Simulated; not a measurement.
# NbS2, r2SCAN: a self-consistent calculation at fixed positions

Program: an electronic-structure code (development build), plane waves with its own PAW datasets. The cell matches entry 1540868 of the Crystallography Open Database, at 0.971 times its volume per atom.

## Input

Lengths are in Å, energies in eV and positions fractional. Keys for the starting density, mixing and convergence are left out.

```yaml
crystal:
  lattice:
    - [1.64002083, 2.80318777, 0.0]
    - [1.64002083, -2.80318777, 0.0]
    - [1.16476141, 0.0, -22.00449417]
  atoms:
    - { symbol: Nb, position: [0.9284, 0.0716, 0.0] }
    - { symbol: S, position: [0.2895, 0.7617, 0.92891] }
    - { symbol: S, position: [0.2383, 0.7105, 0.07109] }
kpoints:
  mp_grid: { grid: [6, 6, 1], shift: [0.0, 0.0, 0.0] }
magnetization:
  spin_polarized: false
scf:
  occupations: { method: fermi_dirac }
  lower_state_search: "off"
hamiltonian:
  pseudopotentials: { kind: paw }
  xc: r2scan
basis:
  ecutwfc: 500
```

## Result

- Free energy: -6378.7500 eV per cell, -2126.2500 eV per atom (its zero depends on the PAW datasets)
- Energy extrapolated to zero smearing: -6378.7113 eV per cell
- Valence electrons: 25
- k-points at the start of the run: 13
- Spin: not polarised

Electrons near each atom are the smooth valence density's integral over a sphere (radii in Å: Nb 1.40, S 1.32). The spheres may overlap, only waves up to 11 Å⁻¹ are summed, and the values aren't ionic charges.

| Atom | Electrons |
|---|---|
| Nb 1 | 11.57 |
| S 2 | 5.50 |
| S 3 | 5.50 |

Long-wave Fourier components of the smooth valence density, as the integral over the cell of the density times exp(-iG·r), in electrons:

| h k l | d, Å | Re | Im |
|---|---|---|---|
| 0 0 1 | 22.005 | 23.4 | 0.00 |
| 0 0 2 | 11.002 | 19.3 | 0.00 |
| 0 0 3 | 7.335 | 13.8 | 0.00 |
| 0 0 4 | 5.501 | 8.35 | 0.00 |
| 0 0 5 | 4.401 | 4.27 | 0.00 |
| 0 0 6 | 3.667 | 2.02 | 0.00 |
| 0 0 7 | 3.143 | 1.45 | 0.00 |
| 0 1 0 | 2.828 | 5.28 | 1.94 |
| 1 0 0 | 2.828 | 5.28 | -1.94 |
| 0 1 1 | 2.821 | 5.28 | 1.80 |
| 1 0 1 | 2.821 | 5.28 | -1.80 |
| 1 -1 0 | 2.803 | -0.73 | 5.71 |
| 0 1 -1 | 2.789 | 5.26 | 1.11 |
| 1 0 -1 | 2.789 | 5.26 | -1.11 |

This state isn't known to be the ground state.
